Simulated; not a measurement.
# Ce8Pb4Pd8, a composed functional: a self-consistent calculation at fixed positions

Program: an electronic-structure code (development build), plane waves with its own PAW datasets. The cell is a crystal's, with a point defect. It was generated, and needn't be a real material.

## Input

Lengths are in Å, energies in eV and positions fractional. Keys for the starting density, mixing and convergence are left out.

```yaml
crystal:
  lattice:
    - [7.79617, 0.04469, 0.157897]
    - [0.121865, 7.846265, 3.802145]
    - [0.154349, -0.042625, 7.6915]
  atoms:
    - { symbol: Ce, position: [0.166894, 0.702955, 0.401011] }
    - { symbol: Ce, position: [0.198088, 0.653446, 0.946471] }
    - { symbol: Ce, position: [0.337535, 0.1596, 0.164325] }
    - { symbol: Ce, position: [0.31089, 0.167957, 0.664761] }
    - { symbol: Ce, position: [0.83204, 0.343025, 0.070782] }
    - { symbol: Pb, position: [0.814342, 0.334472, 0.603038] }
    - { symbol: Ce, position: [0.680682, 0.815875, 0.354142] }
    - { symbol: Ce, position: [0.655522, 0.837015, 0.82073] }
    - { symbol: Pd, position: [0.351277, 0.886486, 0.0669] }
    - { symbol: Pd, position: [0.380793, 0.858306, 0.549921] }
    - { symbol: Pd, position: [0.118297, 0.365223, 0.301916] }
    - { symbol: Pd, position: [0.14955, 0.361205, 0.833278] }
    - { symbol: Pd, position: [0.647606, 0.128424, 0.435251] }
    - { symbol: Pd, position: [0.621304, 0.112608, 0.94497] }
    - { symbol: Pd, position: [0.860271, 0.608116, 0.187692] }
    - { symbol: Pd, position: [0.88138, 0.61598, 0.678645] }
    - { symbol: Pb, position: [0.997339, 0.010541, 0.985875] }
    - { symbol: Pb, position: [0.997394, 0.020681, 0.488881] }
    - { symbol: Pb, position: [0.497376, 0.483101, 0.255684] }
    - { symbol: Ce, position: [0.501833, 0.475555, 0.795865] }
kpoints:
  mp_grid: { grid: [3, 3, 3], shift: [0.0, 0.5, 0.0] }
magnetization:
  spin_polarized: false
scf:
  occupations: { method: methfessel_paxton, width: 0.2553 }
  lower_state_search: "off"
hamiltonian:
  pseudopotentials: { kind: paw }
  xc: { exchange: { b88: 0.39, slater: 0.61 }, correlation: pbe }
basis:
  ecutwfc: 420
```

## Result

- Free energy: -153177.8497 eV per cell, -7658.8925 eV per atom (its zero depends on the PAW datasets)
- Energy extrapolated to zero smearing: -153177.9738 eV per cell
- Valence electrons: 296
- k-points at the start of the run: 14
- Spin: not polarised

Electrons near each atom are the smooth valence density's integral over a sphere (radii in Å: Ce 1.40, Pb 1.40, Pd 1.40). The spheres may overlap, only waves up to 11 Å⁻¹ are summed, and the values aren't ionic charges.

| Atom | Electrons |
|---|---|
| Ce 1 | 9.38 |
| Ce 2 | 9.37 |
| Ce 3 | 9.45 |
| Ce 4 | 9.34 |
| Ce 5 | 9.40 |
| Pb 6 | 12.03 |
| Ce 7 | 9.35 |
| Ce 8 | 9.33 |
| Pd 9 | 17.43 |
| Pd 10 | 17.37 |
| Pd 11 | 17.34 |
| Pd 12 | 17.38 |
| Pd 13 | 17.30 |
| Pd 14 | 17.36 |
| Pd 15 | 17.29 |
| Pd 16 | 17.34 |
| Pb 17 | 12.09 |
| Pb 18 | 12.09 |
| Pb 19 | 12.10 |
| Ce 20 | 9.46 |

Long-wave Fourier components of the smooth valence density, as its integral over the cell times exp(-iG·r), in electrons:

| h k l | d, Å | Re | Im |
|---|---|---|---|
| 0 1 0 | 7.867 | 1.68 | -8.69 |
| 1 0 0 | 7.791 | 2.33 | 1.24 |
| 0 0 1 | 6.938 | 2.90 | -5.18 |
| 0 1 1 | 6.875 | 0.09 | -2.60 |
| 1 1 0 | 5.569 | -29.6 | -8.77 |
| 1 -1 0 | 5.503 | -35.4 | -0.50 |
| 1 1 1 | 5.264 | -4.80 | 0.81 |
| 1 0 1 | 5.264 | -5.74 | -9.52 |
| 1 0 -1 | 5.103 | -0.35 | -10.5 |
| 1 -1 -1 | 5.053 | 6.32 | -0.99 |
| 0 1 -1 | 4.355 | -5.17 | -6.12 |
| 0 2 1 | 4.309 | 12.1 | -4.61 |
| 0 2 0 | 3.933 | 6.49 | 3.62 |
| 2 0 0 | 3.896 | -8.64 | 3.22 |

This state isn't known to be the ground state.
